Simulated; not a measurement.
# SeSc, r2SCAN: a self-consistent calculation at fixed positions

Program: an electronic-structure code (development build), plane waves with its own PAW datasets. The cell is a known structure type with other elements put in, then strained and with its atoms displaced. It was generated, and needn't be a real material.

## Input

Lengths are in Å, energies in eV and positions fractional. Keys for the starting density, mixing and convergence are left out.

```yaml
crystal:
  lattice:
    - [0.0571, 2.792778, 2.725448]
    - [2.731429, 0.007237, 2.775311]
    - [2.732406, 2.843618, 0.00626]
  atoms:
    - { symbol: Se, position: [0.48834, 0.48745, 0.455957] }
    - { symbol: Sc, position: [0.014639, 0.982055, 0.964615] }
kpoints:
  mp_grid: { grid: [6, 6, 6], shift: [0.5, 0.5, 0.5] }
magnetization:
  spin_polarized: false
scf:
  occupations: { method: gaussian, width: 0.0398 }
  lower_state_search: "off"
hamiltonian:
  pseudopotentials: { kind: paw }
  xc: r2scan
basis:
  ecutwfc: 500
```

## Result

- Free energy: -7622.2931 eV per cell, -3811.1465 eV per atom (its zero depends on the PAW datasets)
- Energy extrapolated to zero smearing: -7622.2926 eV per cell
- Valence electrons: 27
- k-points at the start of the run: 108
- Spin: not polarised

Electrons near each atom are the smooth valence density's integral over a sphere (radii in Å: Se 1.40, Sc 1.40). The spheres may overlap, only waves up to 11 Å⁻¹ are summed, and the values aren't ionic charges.

| Atom | Electrons |
|---|---|
| Se 1 | 15.28 |
| Sc 2 | 9.54 |

Long-wave Fourier components of the smooth valence density, as the integral over the cell of the density times exp(-iG·r), in electrons:

| h k l | d, Å | Re | Im |
|---|---|---|---|
| 1 1 1 | 3.208 | -3.91 | -3.17 |
| 0 1 0 | 3.196 | -4.76 | -0.15 |
| 0 0 1 | 3.196 | -4.48 | -1.66 |
| 1 0 0 | 3.119 | -4.71 | -1.44 |
| 1 0 1 | 2.814 | 15.8 | 4.35 |
| 1 1 0 | 2.747 | 16.0 | 1.67 |
| 0 1 1 | 2.703 | 14.9 | 5.41 |
| 0 1 -1 | 1.981 | 11.6 | -1.96 |
| 1 1 2 | 1.970 | 9.40 | 6.76 |
| 2 1 1 | 1.950 | 10.5 | 4.24 |
| 1 2 1 | 1.947 | 10.3 | 5.04 |
| 1 -1 0 | 1.929 | 11.3 | -0.83 |
| 1 0 -1 | 1.907 | 10.9 | -2.67 |
| 1 0 2 | 1.701 | -2.28 | -2.69 |

This state isn't known to be the ground state.
